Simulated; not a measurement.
# Mo2W4, a composed functional: a self-consistent calculation at fixed positions

Program: an electronic-structure code (development build), plane waves with its own PAW datasets. The cell is a known structure type with other elements put in, at an estimated volume. It was generated, and needn't be a real material.

## Input

Lengths are in Å, energies in eV and positions fractional. Keys for the starting density, mixing and convergence are left out.

```yaml
crystal:
  lattice:
    - [0.0, 3.6502545, 3.6502545]
    - [3.6502545, 0.0, 3.6502545]
    - [3.6502545, 3.6502545, 0.0]
  atoms:
    - { symbol: Mo, position: [0.0, 0.0, 0.0] }
    - { symbol: Mo, position: [0.25, 0.25, 0.25] }
    - { symbol: W, position: [0.625, 0.625, 0.625] }
    - { symbol: W, position: [0.125, 0.625, 0.625] }
    - { symbol: W, position: [0.625, 0.625, 0.125] }
    - { symbol: W, position: [0.625, 0.125, 0.625] }
kpoints:
  mp_grid: { grid: [4, 4, 4], shift: [0.0, 0.0, 0.0] }
magnetization:
  spin_polarized: false
scf:
  occupations: { method: fermi_dirac, width: 0.0173 }
  lower_state_search: "off"
hamiltonian:
  pseudopotentials: { kind: paw }
  xc: { exchange: { b88: 0.12, slater: 0.88 }, correlation: pbesol }
basis:
  ecutwfc: 420
```

## Result

- Free energy: -50063.5871 eV per cell, -8343.9312 eV per atom (its zero depends on the PAW datasets)
- Energy extrapolated to zero smearing: -50063.5809 eV per cell
- Valence electrons: 84
- k-points at the start of the run: 8
- Spin: not polarised

Electrons near each atom are the smooth valence density's integral over a sphere (radii in Å: Mo 1.40, W 1.40). The spheres may overlap, only waves up to 11 Å⁻¹ are summed, and the values aren't ionic charges.

| Atom | Electrons |
|---|---|
| Mo 1 | 12.46 |
| Mo 2 | 12.46 |
| W 3 | 12.98 |
| W 4 | 12.98 |
| W 5 | 12.98 |
| W 6 | 12.98 |

Long-wave Fourier components of the smooth valence density, as its integral over the cell times exp(-iG·r), in electrons:

| h k l | d, Å | Re | Im |
|---|---|---|---|
| 0 0 1 | 4.215 | -3.91 | 3.91 |
| 0 1 0 | 4.215 | -3.91 | 3.91 |
| 1 0 0 | 4.215 | -3.91 | 3.91 |
| 1 1 1 | 4.215 | -3.91 | -3.91 |
| 0 1 -1 | 2.581 | 12.9 | 0.00 |
| 1 0 -1 | 2.581 | 12.9 | 0.00 |
| 1 1 2 | 2.581 | 12.9 | 0.00 |
| 1 2 1 | 2.581 | 12.9 | 0.00 |
| 1 -1 0 | 2.581 | 12.9 | 0.00 |
| 2 1 1 | 2.581 | 12.9 | 0.00 |
| 0 1 2 | 2.201 | 11.6 | 11.6 |
| 0 2 1 | 2.201 | 11.6 | 11.6 |
| 1 0 2 | 2.201 | 11.6 | 11.6 |
| 1 2 2 | 2.201 | 11.6 | -11.6 |

This state isn't known to be the ground state.
